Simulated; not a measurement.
# In2HgSe4, PBE: a self-consistent calculation at fixed positions

Program: an electronic-structure code (development build), plane waves with its own PAW datasets. The cell is a known structure type with other elements put in, then strained and with its atoms displaced. It was generated, and needn't be a real material. It carries a charge of -1 e.

## Input

Lengths are in Å, energies in eV and positions fractional. Keys for the starting density, mixing and convergence are left out.

```yaml
crystal:
  lattice:
    - [-0.03685, 6.064866, 0.021782]
    - [6.111681, -0.03685, -0.024241]
    - [3.060221, 2.993516, -5.720801]
  atoms:
    - { symbol: In, position: [0.76338, 0.263838, 0.47044] }
    - { symbol: Hg, position: [0.021374, 0.041458, 0.983924] }
    - { symbol: Se, position: [0.373474, 0.383761, 0.724739] }
    - { symbol: Se, position: [0.609311, 0.125874, 0.28033] }
    - { symbol: Se, position: [0.887582, 0.867632, 0.720887] }
    - { symbol: Se, position: [0.139082, 0.569827, 0.268218] }
    - { symbol: In, position: [0.499105, 0.483249, 0.996606] }
kpoints:
  mp_grid: { grid: [4, 4, 3], shift: [0.5, 0.5, 0.5] }
magnetization:
  spin_polarized: false
scf:
  occupations: { method: fermi_dirac, width: 0.0106 }
  lower_state_search: "off"
hamiltonian:
  pseudopotentials: { kind: paw }
  xc: pbe
total_charge: -1
basis:
  ecutwfc: 420
```

## Result

- Free energy: -46879.3225 eV per cell, -6697.0461 eV per atom (its zero depends on the PAW datasets)
- Energy extrapolated to zero smearing: -46879.3219 eV per cell
- Valence electrons: 111
- k-points at the start of the run: 24
- Spin: not polarised

Electrons near each atom are the smooth valence density's integral over a sphere (radii in Å: In 1.40, Hg 1.40, Se 1.40). The spheres may overlap, only waves up to 11 Å⁻¹ are summed, and the values aren't ionic charges.

| Atom | Electrons |
|---|---|
| In 1 | 11.78 |
| Hg 2 | 18.69 |
| Se 3 | 15.20 |
| Se 4 | 15.22 |
| Se 5 | 15.02 |
| Se 6 | 15.21 |
| In 7 | 11.60 |

Long-wave Fourier components of the smooth valence density, as the integral over the cell of the density times exp(-iG·r), in electrons:

| h k l | d, Å | Re | Im |
|---|---|---|---|
| 0 0 1 | 5.719 | 8.21 | -0.09 |
| 0 1 1 | 5.408 | -0.08 | 9.22 |
| 1 0 0 | 5.374 | 6.22 | 5.42 |
| 0 1 0 | 5.373 | 1.19 | -18.9 |
| 1 0 1 | 5.342 | 7.09 | -9.34 |
| 1 -1 0 | 4.331 | 16.7 | 4.36 |
| 1 1 1 | 4.279 | 14.9 | -6.21 |
| 1 -1 -1 | 3.470 | 25.6 | -48.1 |
| 1 -1 1 | 3.435 | 34.0 | 49.3 |
| 1 1 2 | 3.427 | 34.0 | -45.4 |
| 1 1 0 | 3.425 | 26.1 | 41.1 |
| 0 1 2 | 3.246 | 13.7 | -6.82 |
| 1 0 -1 | 3.238 | 4.17 | -13.0 |
| 0 1 -1 | 3.224 | 10.2 | 1.32 |

This state isn't known to be the ground state.
